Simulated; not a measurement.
# Cu2Cr4O7, PBEsol: a self-consistent calculation at fixed positions

Program: an electronic-structure code (development build), plane waves with its own PAW datasets. The cell is a known structure type with other elements put in, at an estimated volume. It was generated, and needn't be a real material.

## Input

Lengths are in Å, energies in eV and positions fractional. Keys for the starting density, mixing and convergence are left out.

```yaml
crystal:
  lattice:
    - [0.0, 3.92797936, 3.92797936]
    - [3.92797936, 0.0, 3.92797936]
    - [3.92797936, 3.92797936, 0.0]
  atoms:
    - { symbol: Cu, position: [0.0, 0.0, 0.0] }
    - { symbol: Cu, position: [0.25, 0.25, 0.25] }
    - { symbol: Cr, position: [0.6158, 0.6158, 0.6158] }
    - { symbol: Cr, position: [0.1526, 0.6158, 0.6158] }
    - { symbol: Cr, position: [0.6158, 0.6158, 0.1526] }
    - { symbol: Cr, position: [0.6158, 0.1526, 0.6158] }
    - { symbol: O, position: [0.757, 0.243, 0.243] }
    - { symbol: O, position: [0.757, 0.243, 0.757] }
    - { symbol: O, position: [0.243, 0.757, 0.757] }
    - { symbol: O, position: [0.243, 0.757, 0.243] }
    - { symbol: O, position: [0.757, 0.757, 0.243] }
    - { symbol: O, position: [0.243, 0.243, 0.757] }
    - { symbol: O, position: [0.75, 0.75, 0.75] }
kpoints:
  mp_grid: { grid: [4, 4, 4], shift: [0.0, 0.0, 0.0] }
magnetization:
  spin_polarized: false
scf:
  occupations: { method: fermi_dirac }
  lower_state_search: "off"
hamiltonian:
  pseudopotentials: { kind: paw }
  xc: pbesol
basis:
  ecutwfc: 420
```

## Result

- Free energy: -30494.2922 eV per cell, -2345.7148 eV per atom (its zero depends on the PAW datasets)
- Energy extrapolated to zero smearing: -30494.1078 eV per cell
- Valence electrons: 136
- k-points at the start of the run: 8
- Spin: not polarised

Electrons near each atom are the smooth valence density's integral over a sphere (radii in Å: Cu 1.40, Cr 1.40, O 0.95). The spheres may overlap, only waves up to 11 Å⁻¹ are summed, and the values aren't ionic charges.

| Atom | Electrons |
|---|---|
| Cu 1 | 20.01 |
| Cu 2 | 18.06 |
| Cr 3 | 16.23 |
| Cr 4 | 16.23 |
| Cr 5 | 16.23 |
| Cr 6 | 16.23 |
| O 7 | 5.90 |
| O 8 | 5.90 |
| O 9 | 5.90 |
| O 10 | 5.90 |
| O 11 | 5.90 |
| O 12 | 5.90 |
| O 13 | 5.95 |

Long-wave Fourier components of the smooth valence density, as its integral over the cell times exp(-iG·r), in electrons:

| h k l | d, Å | Re | Im |
|---|---|---|---|
| 0 1 0 | 4.536 | -1.15 | 1.99 |
| 1 0 0 | 4.536 | -1.15 | 1.99 |
| 0 0 1 | 4.536 | -1.15 | 1.99 |
| 1 1 1 | 4.536 | -1.15 | -1.99 |
| 1 1 0 | 3.928 | 10.1 | 0.00 |
| 0 1 1 | 3.928 | 10.1 | 0.00 |
| 1 0 1 | 3.928 | 10.1 | 0.00 |
| 0 1 -1 | 2.777 | 24.6 | 0.00 |
| 1 0 -1 | 2.777 | 24.6 | 0.00 |
| 1 -1 0 | 2.777 | 24.6 | 0.00 |
| 1 2 1 | 2.777 | 24.6 | 0.00 |
| 2 1 1 | 2.777 | 24.6 | 0.00 |
| 1 1 2 | 2.777 | 24.6 | 0.00 |
| 0 2 1 | 2.369 | 22.4 | 20.6 |

This state isn't known to be the ground state.
